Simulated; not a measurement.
# BeSe, PBE: a self-consistent calculation at fixed positions

Program: an electronic-structure code (development build), plane waves with its own PAW datasets. The cell is a known structure type with other elements put in, at an estimated volume. It was generated, and needn't be a real material.

## Input

Lengths are in Å, energies in eV and positions fractional. Keys for the starting density, mixing and convergence are left out.

```yaml
crystal:
  lattice:
    - [0.0, 2.564134, 2.564134]
    - [2.564134, 0.0, 2.564134]
    - [2.564134, 2.564134, 0.0]
  atoms:
    - { symbol: Be, position: [0.0, 0.0, 0.0] }
    - { symbol: Se, position: [0.25, 0.25, 0.25] }
kpoints:
  mp_grid: { grid: [6, 6, 6], shift: [0.0, 0.0, 0.0] }
magnetization:
  spin_polarized: false
scf:
  occupations: { method: fermi_dirac }
  lower_state_search: "off"
hamiltonian:
  pseudopotentials: { kind: paw }
  xc: pbe
basis:
  ecutwfc: 420
```

## Result

- Free energy: -5563.4264 eV per cell, -2781.7132 eV per atom (its zero depends on the PAW datasets)
- Energy extrapolated to zero smearing: -5563.4264 eV per cell
- Valence electrons: 18
- k-points at the start of the run: 16
- Spin: not polarised

Electrons near each atom are the smooth valence density's integral over a sphere (radii in Å: Be 1.31, Se 1.40). The spheres may overlap, only waves up to 11 Å⁻¹ are summed, and the values aren't ionic charges.

| Atom | Electrons |
|---|---|
| Be 1 | 2.19 |
| Se 2 | 15.28 |

Long-wave Fourier components of the smooth valence density, as its integral over the cell times exp(-iG·r), in electrons:

| h k l | d, Å | Re | Im |
|---|---|---|---|
| 0 1 0 | 2.961 | 0.54 | -10.8 |
| 1 0 0 | 2.961 | 0.54 | -10.8 |
| 1 1 1 | 2.961 | 0.54 | 10.8 |
| 0 0 1 | 2.961 | 0.54 | -10.8 |
| 0 1 1 | 2.564 | -9.43 | 0.00 |
| 1 0 1 | 2.564 | -9.43 | 0.00 |
| 1 1 0 | 2.564 | -9.43 | 0.00 |
| 1 1 2 | 1.813 | 6.99 | 0.00 |
| 1 -1 0 | 1.813 | 6.99 | 0.00 |
| 1 2 1 | 1.813 | 6.99 | 0.00 |
| 2 1 1 | 1.813 | 6.99 | 0.00 |
| 0 1 -1 | 1.813 | 6.99 | 0.00 |
| 1 0 -1 | 1.813 | 6.99 | 0.00 |
| 0 2 1 | 1.546 | -0.11 | 5.77 |

This state isn't known to be the ground state.
